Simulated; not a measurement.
# Pd4In2Ca4, r2SCAN: a self-consistent calculation at fixed positions

Program: an electronic-structure code (development build), plane waves with its own PAW datasets. The cell is a known structure type with other elements put in, at an estimated volume. It was generated, and needn't be a real material.

## Input

Lengths are in Å, energies in eV and positions fractional. Keys for the starting density, mixing and convergence are left out.

```yaml
crystal:
  lattice:
    - [-5.156981, 0.0, 2.864401]
    - [0.0, 0.0, 5.728803]
    - [0.0, 7.89079, 2.864401]
  atoms:
    - { symbol: Pd, position: [0.82116, 0.56043, 0.25272] }
    - { symbol: Pd, position: [0.17884, 0.63431, 0.74728] }
    - { symbol: Pd, position: [0.67884, 0.63159, 0.75272] }
    - { symbol: Pd, position: [0.32116, 0.06315, 0.24728] }
    - { symbol: In, position: [0.0, 0.3574, 0.0] }
    - { symbol: In, position: [0.5, 0.6074, 0.5] }
    - { symbol: Ca, position: [0.83136, 0.97979, 0.40606] }
    - { symbol: Ca, position: [0.16864, 0.21721, 0.59394] }
    - { symbol: Ca, position: [0.66864, 0.06115, 0.90606] }
    - { symbol: Ca, position: [0.33136, 0.63585, 0.09394] }
kpoints:
  mp_grid: { grid: [4, 4, 3], shift: [0.0, 0.0, 0.5] }
magnetization:
  spin_polarized: false
scf:
  occupations: { method: fermi_dirac, width: 0.0121 }
  lower_state_search: "off"
hamiltonian:
  pseudopotentials: { kind: paw }
  xc: r2scan
basis:
  ecutwfc: 500
```

## Result

- Free energy: -46460.3463 eV per cell, -4646.0346 eV per atom (its zero depends on the PAW datasets)
- Energy extrapolated to zero smearing: -46460.3448 eV per cell
- Valence electrons: 138
- k-points at the start of the run: 17
- Spin: not polarised

Electrons near each atom are the smooth valence density's integral over a sphere (radii in Å: Pd 1.40, In 1.40, Ca 1.40). The spheres may overlap, only waves up to 11 Å⁻¹ are summed, and the values aren't ionic charges.

| Atom | Electrons |
|---|---|
| Pd 1 | 17.38 |
| Pd 2 | 17.38 |
| Pd 3 | 17.38 |
| Pd 4 | 17.38 |
| In 5 | 11.75 |
| In 6 | 11.75 |
| Ca 7 | 8.39 |
| Ca 8 | 8.39 |
| Ca 9 | 8.39 |
| Ca 10 | 8.39 |

Long-wave Fourier components of the smooth valence density, as its integral over the cell times exp(-iG·r), in electrons:

| h k l | d, Å | Re | Im |
|---|---|---|---|
| 0 1 0 | 4.774 | -23.7 | 17.0 |
| 0 1 1 | 4.774 | -17.0 | -23.7 |
| 1 1 0 | 4.774 | -17.0 | -23.7 |
| 1 1 1 | 4.774 | -23.7 | 17.0 |
| 1 0 1 | 4.317 | 7.47 | 0.00 |
| 1 0 -1 | 4.317 | 7.47 | 0.00 |
| 0 0 2 | 3.945 | -26.8 | -0.01 |
| 0 1 2 | 3.627 | 9.00 | -8.88 |
| 1 1 -1 | 3.627 | 9.00 | -8.87 |
| 0 1 -1 | 3.627 | 8.87 | 9.00 |
| 1 1 2 | 3.627 | 8.88 | 9.00 |
| 1 0 -2 | 3.134 | 20.1 | 0.00 |
| 1 0 2 | 3.134 | -20.1 | 0.00 |
| 2 1 0 | 2.898 | -1.94 | -2.15 |

This state isn't known to be the ground state.
